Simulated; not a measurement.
# Cs2Ba2Ag2Br2, r2SCAN: a self-consistent calculation at fixed positions

Program: an electronic-structure code (development build), plane waves with its own PAW datasets. The cell is a known structure type with other elements put in, at an estimated volume. It was generated, and needn't be a real material.

## Input

Lengths are in Å, energies in eV and positions fractional. Keys for the starting density, mixing and convergence are left out.

```yaml
crystal:
  lattice:
    - [4.826981, 0.0, 0.0]
    - [2.413491, -7.823912, 0.0]
    - [0.0, 0.0, -7.631745]
  atoms:
    - { symbol: Cs, position: [0.39647, 0.20706, 0.25] }
    - { symbol: Cs, position: [0.60353, 0.79294, 0.75] }
    - { symbol: Ba, position: [0.29755, 0.4049, 0.75] }
    - { symbol: Ba, position: [0.70245, 0.5951, 0.25] }
    - { symbol: Ag, position: [0.88317, 0.23366, 0.75] }
    - { symbol: Ag, position: [0.11683, 0.76634, 0.25] }
    - { symbol: Br, position: [0.0, 0.0, 0.5] }
    - { symbol: Br, position: [0.0, 0.0, 0.0] }
kpoints:
  mp_grid: { grid: [4, 3, 3], shift: [0.0, 0.5, 0.5] }
magnetization:
  spin_polarized: false
scf:
  occupations: { method: fermi_dirac }
  lower_state_search: "off"
hamiltonian:
  pseudopotentials: { kind: paw }
  xc: r2scan
basis:
  ecutwfc: 500
```

## Result

- Free energy: -44095.8618 eV per cell, -5511.9827 eV per atom (its zero depends on the PAW datasets)
- Energy extrapolated to zero smearing: -44095.7544 eV per cell
- Valence electrons: 90
- k-points at the start of the run: 14
- Spin: not polarised

Electrons near each atom are the smooth valence density's integral over a sphere (radii in Å: Cs 1.40, Ba 1.40, Ag 1.40, Br 1.40). The spheres may overlap, only waves up to 11 Å⁻¹ are summed, and the values aren't ionic charges.

| Atom | Electrons |
|---|---|
| Cs 1 | 6.71 |
| Cs 2 | 6.71 |
| Ba 3 | 7.46 |
| Ba 4 | 7.46 |
| Ag 5 | 18.23 |
| Ag 6 | 18.23 |
| Br 7 | 6.18 |
| Br 8 | 6.18 |

Long-wave Fourier components of the smooth valence density, as its integral over the cell times exp(-iG·r), in electrons:

| h k l | d, Å | Re | Im |
|---|---|---|---|
| 0 1 0 | 7.824 | 6.18 | 0.00 |
| 0 1 1 | 5.463 | 29.1 | 0.00 |
| 0 1 -1 | 5.463 | -29.1 | 0.00 |
| 1 1 0 | 4.612 | 21.4 | 0.00 |
| 1 0 0 | 4.612 | 21.4 | 0.00 |
| 1 0 1 | 3.947 | -16.0 | 0.00 |
| 1 0 -1 | 3.947 | 16.0 | 0.00 |
| 1 1 1 | 3.947 | 16.0 | 0.00 |
| 1 1 -1 | 3.947 | -16.0 | 0.00 |
| 0 2 0 | 3.912 | -24.5 | 0.00 |
| 0 0 2 | 3.816 | -39.3 | 0.00 |
| 1 2 0 | 3.543 | 0.31 | 0.00 |
| 1 -1 0 | 3.543 | 0.30 | 0.00 |
| 0 2 1 | 3.481 | -6.94 | 0.00 |

This state isn't known to be the ground state.
